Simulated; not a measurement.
# MgS, a composed functional: a self-consistent calculation at fixed positions

Program: an electronic-structure code (development build), plane waves with its own PAW datasets. The cell is a known structure type with other elements put in, at an estimated volume. It was generated, and needn't be a real material.

## Input

Lengths are in Å, energies in eV and positions fractional. Keys for the starting density, mixing and convergence are left out.

```yaml
crystal:
  lattice:
    - [0.0, 2.608504, 2.608504]
    - [2.608504, 0.0, 2.608504]
    - [2.608504, 2.608504, 0.0]
  atoms:
    - { symbol: Mg, position: [0.0, 0.0, 0.0] }
    - { symbol: S, position: [0.5, 0.5, 0.5] }
kpoints:
  mp_grid: { grid: [6, 6, 6], shift: [0.0, 0.0, 0.0] }
magnetization:
  spin_polarized: false
scf:
  occupations: { method: gaussian, width: 0.0125 }
  lower_state_search: "off"
hamiltonian:
  pseudopotentials: { kind: paw }
  xc: { exchange: r2scan, correlation: pbe }
basis:
  ecutwfc: 500
```

## Result

- Free energy: -2835.8692 eV per cell, -1417.9346 eV per atom (its zero depends on the PAW datasets)
- Energy extrapolated to zero smearing: -2835.8692 eV per cell
- Valence electrons: 16
- k-points at the start of the run: 16
- Spin: not polarised

Electrons near each atom are the smooth valence density's integral over a sphere (radii in Å: Mg 1.40, S 1.32). The spheres may overlap, only waves up to 11 Å⁻¹ are summed, and the values aren't ionic charges.

| Atom | Electrons |
|---|---|
| Mg 1 | 8.93 |
| S 2 | 5.51 |

Long-wave Fourier components of the smooth valence density, as its integral over the cell times exp(-iG·r), in electrons:

| h k l | d, Å | Re | Im |
|---|---|---|---|
| 0 0 1 | 3.012 | 4.32 | 0.00 |
| 0 1 0 | 3.012 | 4.32 | 0.00 |
| 1 0 0 | 3.012 | 4.32 | 0.00 |
| 1 1 1 | 3.012 | 4.32 | 0.00 |
| 0 1 1 | 2.608 | 8.64 | 0.00 |
| 1 0 1 | 2.608 | 8.64 | 0.00 |
| 1 1 0 | 2.608 | 8.64 | 0.00 |
| 0 1 -1 | 1.845 | 5.92 | 0.00 |
| 1 0 -1 | 1.845 | 5.92 | 0.00 |
| 1 1 2 | 1.845 | 5.92 | 0.00 |
| 1 -1 0 | 1.845 | 5.92 | 0.00 |
| 1 2 1 | 1.845 | 5.92 | 0.00 |
| 2 1 1 | 1.845 | 5.92 | 0.00 |
| 1 1 -1 | 1.573 | 4.83 | 0.00 |

This state isn't known to be the ground state.
